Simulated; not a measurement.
# Co2C2O6, PBE: a self-consistent calculation at fixed positions

Program: an electronic-structure code (development build), plane waves with its own PAW datasets. The cell is strained, with displaced atoms. It was generated, and needn't be a real material.

## Input

Lengths are in Å, energies in eV and positions fractional. Keys for the starting density, mixing and convergence are left out.

```yaml
crystal:
  lattice:
    - [4.772255, 0.054303, -0.018423]
    - [-2.3391, 3.985339, 0.007454]
    - [-0.051063, -2.677161, 5.012462]
  atoms:
    - { symbol: Co, position: [0.999545, 0.016841, 0.994536] }
    - { symbol: Co, position: [0.509904, 0.017632, 0.492826] }
    - { symbol: C, position: [0.241235, 0.485642, 0.73411] }
    - { symbol: C, position: [0.750034, 0.498107, 0.25619] }
    - { symbol: O, position: [0.535235, 0.513604, 0.747766] }
    - { symbol: O, position: [0.250856, 0.769602, 0.727917] }
    - { symbol: O, position: [0.973118, 0.227646, 0.74421] }
    - { symbol: O, position: [0.462245, 0.485426, 0.239842] }
    - { symbol: O, position: [0.765818, 0.236541, 0.250656] }
    - { symbol: O, position: [0.028625, 0.802522, 0.244024] }
kpoints:
  mp_grid: { grid: [5, 5, 4], shift: [0.5, 0.5, 0.5] }
magnetization:
  spin_polarized: false
scf:
  occupations: { method: fermi_dirac }
  lower_state_search: "off"
hamiltonian:
  pseudopotentials: { kind: paw }
  xc: pbe
basis:
  ecutwfc: 420
```

## Result

- Free energy: -14152.7113 eV per cell, -1415.2711 eV per atom (its zero depends on the PAW datasets)
- Energy extrapolated to zero smearing: -14152.5689 eV per cell
- Valence electrons: 78
- k-points at the start of the run: 50
- Spin: not polarised

Electrons near each atom are the smooth valence density's integral over a sphere (radii in Å: Co 1.39, C 1.06, O 0.95). The spheres may overlap, only waves up to 11 Å⁻¹ are summed, and the values aren't ionic charges.

| Atom | Electrons |
|---|---|
| Co 1 | 16.54 |
| Co 2 | 16.42 |
| C 3 | 5.76 |
| C 4 | 5.55 |
| O 5 | 5.86 |
| O 6 | 5.89 |
| O 7 | 5.97 |
| O 8 | 5.85 |
| O 9 | 6.01 |
| O 10 | 5.77 |

Long-wave Fourier components of the smooth valence density, as the integral over the cell of the density times exp(-iG·r), in electrons:

| h k l | d, Å | Re | Im |
|---|---|---|---|
| 0 0 1 | 5.011 | -0.91 | -0.20 |
| 1 0 0 | 3.987 | 0.74 | 0.73 |
| 1 -1 0 | 3.926 | 0.64 | 1.24 |
| 0 1 -1 | 3.877 | 0.98 | 0.63 |
| 1 0 -1 | 3.639 | 16.2 | -0.81 |
| 1 -1 1 | 3.563 | 16.2 | 2.04 |
| 0 1 0 | 3.538 | 15.6 | -3.36 |
| 1 0 1 | 2.774 | 32.4 | 0.44 |
| 1 -1 -1 | 2.767 | 34.2 | 1.28 |
| 0 1 -2 | 2.744 | 31.3 | -4.48 |
| 0 0 2 | 2.506 | -3.55 | -0.59 |
| 1 0 -2 | 2.442 | 1.13 | 0.88 |
| 1 -1 2 | 2.409 | -0.29 | 0.46 |
| 0 1 1 | 2.405 | -0.76 | -0.86 |

This state isn't known to be the ground state. Spin polarisation was switched off, and a magnetic state may lie much lower.
